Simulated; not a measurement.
# HfGe5GaFe6, a composed functional: a self-consistent calculation at fixed positions

Program: an electronic-structure code (development build), plane waves with its own PAW datasets. The cell is a crystal's, with a point defect. It was generated, and needn't be a real material.

## Input

Lengths are in Å, energies in eV and positions fractional. Keys for the starting density, mixing and convergence are left out.

```yaml
crystal:
  lattice:
    - [5.117957, -0.002933, -0.100736]
    - [-2.561518, 4.416824, 0.111615]
    - [-0.160674, 0.112802, 8.206505]
  atoms:
    - { symbol: Hf, position: [1.3e-05, 0.019304, 0.004453] }
    - { symbol: Ge, position: [0.360589, 0.690155, 0.505869] }
    - { symbol: Ge, position: [0.656008, 0.352456, 0.511608] }
    - { symbol: Ge, position: [0.329852, 0.651212, 0.986302] }
    - { symbol: Ga, position: [0.655738, 0.32867, 0.99521] }
    - { symbol: Ge, position: [0.967098, 0.991878, 0.352395] }
    - { symbol: Ge, position: [0.977938, 0.969291, 0.662087] }
    - { symbol: Fe, position: [0.487881, 0.009443, 0.251384] }
    - { symbol: Fe, position: [0.52082, 0.510616, 0.245452] }
    - { symbol: Fe, position: [0.004354, 0.497352, 0.262341] }
    - { symbol: Fe, position: [0.009104, 0.508635, 0.747584] }
    - { symbol: Fe, position: [0.495684, 0.503522, 0.753914] }
    - { symbol: Fe, position: [0.489083, 0.003132, 0.754571] }
kpoints:
  mp_grid: { grid: [4, 4, 3], shift: [0.5, 0.0, 0.0] }
magnetization:
  spin_polarized: false
scf:
  occupations: { method: fermi_dirac }
  lower_state_search: "off"
hamiltonian:
  pseudopotentials: { kind: paw }
  xc: { exchange: r2scan, correlation: pbe }
basis:
  ecutwfc: 500
```

## Result

- Free energy: -67940.7722 eV per cell, -5226.2132 eV per atom (its zero depends on the PAW datasets)
- Energy extrapolated to zero smearing: -67940.4231 eV per cell
- Valence electrons: 205
- k-points at the start of the run: 24
- Spin: not polarised

Electrons near each atom are the smooth valence density's integral over a sphere (radii in Å: Hf 1.40, Ge 1.40, Ga 1.40, Fe 1.40). The spheres may overlap, only waves up to 11 Å⁻¹ are summed, and the values aren't ionic charges.

| Atom | Electrons |
|---|---|
| Hf 1 | 23.76 |
| Ge 2 | 13.12 |
| Ge 3 | 13.15 |
| Ge 4 | 13.33 |
| Ga 5 | 12.41 |
| Ge 6 | 13.05 |
| Ge 7 | 13.07 |
| Fe 8 | 15.89 |
| Fe 9 | 15.94 |
| Fe 10 | 15.87 |
| Fe 11 | 16.05 |
| Fe 12 | 16.13 |
| Fe 13 | 16.08 |

Long-wave Fourier components of the smooth valence density, as its integral over the cell times exp(-iG·r), in electrons:

| h k l | d, Å | Re | Im |
|---|---|---|---|
| 0 0 1 | 8.199 | 8.32 | 2.99 |
| 1 -1 0 | 4.426 | -2.55 | 1.21 |
| 1 0 0 | 4.425 | -8.59 | 1.80 |
| 0 1 0 | 4.414 | -6.39 | 2.24 |
| 0 0 2 | 4.100 | -23.3 | 2.24 |
| 1 -1 -1 | 3.975 | 8.43 | 4.20 |
| 0 1 1 | 3.932 | 5.23 | -7.00 |
| 1 0 -1 | 3.927 | 4.68 | -2.48 |
| 1 0 1 | 3.862 | 10.8 | -5.14 |
| 0 1 -1 | 3.843 | 10.2 | -3.88 |
| 1 -1 1 | 3.820 | 8.67 | 2.06 |
| 1 -1 -2 | 3.082 | 20.7 | 7.24 |
| 0 1 2 | 3.046 | 13.9 | -3.38 |
| 1 0 -2 | 3.038 | 11.1 | -0.41 |

This state isn't known to be the ground state.
